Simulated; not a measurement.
# K2NaSe6Mo, PBE0: a self-consistent calculation at fixed positions

Program: an electronic-structure code (development build), plane waves with its own PAW datasets. The cell is a known structure type with other elements put in, at an estimated volume. It was generated, and needn't be a real material.

## Input

Lengths are in Å, energies in eV and positions fractional. Keys for the starting density, mixing and convergence are left out.

```yaml
crystal:
  lattice:
    - [0.0, 4.929705, 4.929705]
    - [4.929705, 0.0, 4.929705]
    - [4.929705, 4.929705, 0.0]
  atoms:
    - { symbol: K, position: [0.25, 0.25, 0.25] }
    - { symbol: K, position: [0.75, 0.75, 0.75] }
    - { symbol: Na, position: [0.5, 0.5, 0.5] }
    - { symbol: Se, position: [0.76, 0.24, 0.24] }
    - { symbol: Se, position: [0.24, 0.76, 0.24] }
    - { symbol: Se, position: [0.24, 0.76, 0.76] }
    - { symbol: Se, position: [0.76, 0.24, 0.76] }
    - { symbol: Se, position: [0.24, 0.24, 0.76] }
    - { symbol: Se, position: [0.76, 0.76, 0.24] }
    - { symbol: Mo, position: [0.0, 0.0, 0.0] }
kpoints:
  mp_grid: { grid: [2, 2, 2], shift: [0, 0, 0] }
magnetization:
  spin_polarized: false
scf:
  occupations: { method: methfessel_paxton, width: 0.012 }
hamiltonian:
  pseudopotentials: { kind: paw }
  xc: pbe0
basis:
  ecutwfc: 420
```

## Result

The hybrid ran on the mesh above. Its free energy and density were then corrected to a 3×3×3 mesh, by adding the change that a PBE run showed between the two meshes.

- Free energy: -42346.2956 eV per cell, -4234.6296 eV per atom (its zero depends on the PAW datasets)
- Valence electrons: 137
- k-points at the start of the run: 3
- Spin: not polarised

Electrons near each atom are the smooth valence density's integral over a sphere (radii in Å: K 1.40, Na 1.40, Se 1.40, Mo 1.40). The spheres may overlap, only waves up to 11 Å⁻¹ are summed, and the values aren't ionic charges.

| Atom | Electrons |
|---|---|
| K 1 | 7.77 |
| K 2 | 7.77 |
| Na 3 | 8.80 |
| Se 4 | 15.04 |
| Se 5 | 15.04 |
| Se 6 | 15.04 |
| Se 7 | 15.04 |
| Se 8 | 15.04 |
| Se 9 | 15.04 |
| Mo 10 | 13.09 |

Long-wave Fourier components of the smooth valence density, as its integral over the cell times exp(-iG·r), in electrons:

| h k l | d, Å | Re | Im |
|---|---|---|---|
| 0 0 1 | 5.692 | 8.80 | 0.00 |
| 0 1 0 | 5.692 | 8.80 | 0.00 |
| 1 0 0 | 5.692 | 8.80 | 0.00 |
| 1 1 1 | 5.692 | 8.80 | 0.00 |
| 0 1 1 | 4.930 | 32.3 | 0.00 |
| 1 0 1 | 4.930 | 32.3 | 0.00 |
| 1 1 0 | 4.930 | 32.3 | 0.00 |
| 0 1 -1 | 3.486 | 3.69 | 0.00 |
| 1 0 -1 | 3.486 | 3.69 | 0.00 |
| 1 1 2 | 3.486 | 3.69 | 0.00 |
| 1 2 1 | 3.486 | 3.69 | 0.00 |
| 1 -1 0 | 3.486 | 3.69 | 0.00 |
| 2 1 1 | 3.486 | 3.69 | 0.00 |
| 0 1 2 | 2.973 | -0.39 | 0.00 |

This state isn't known to be the ground state.
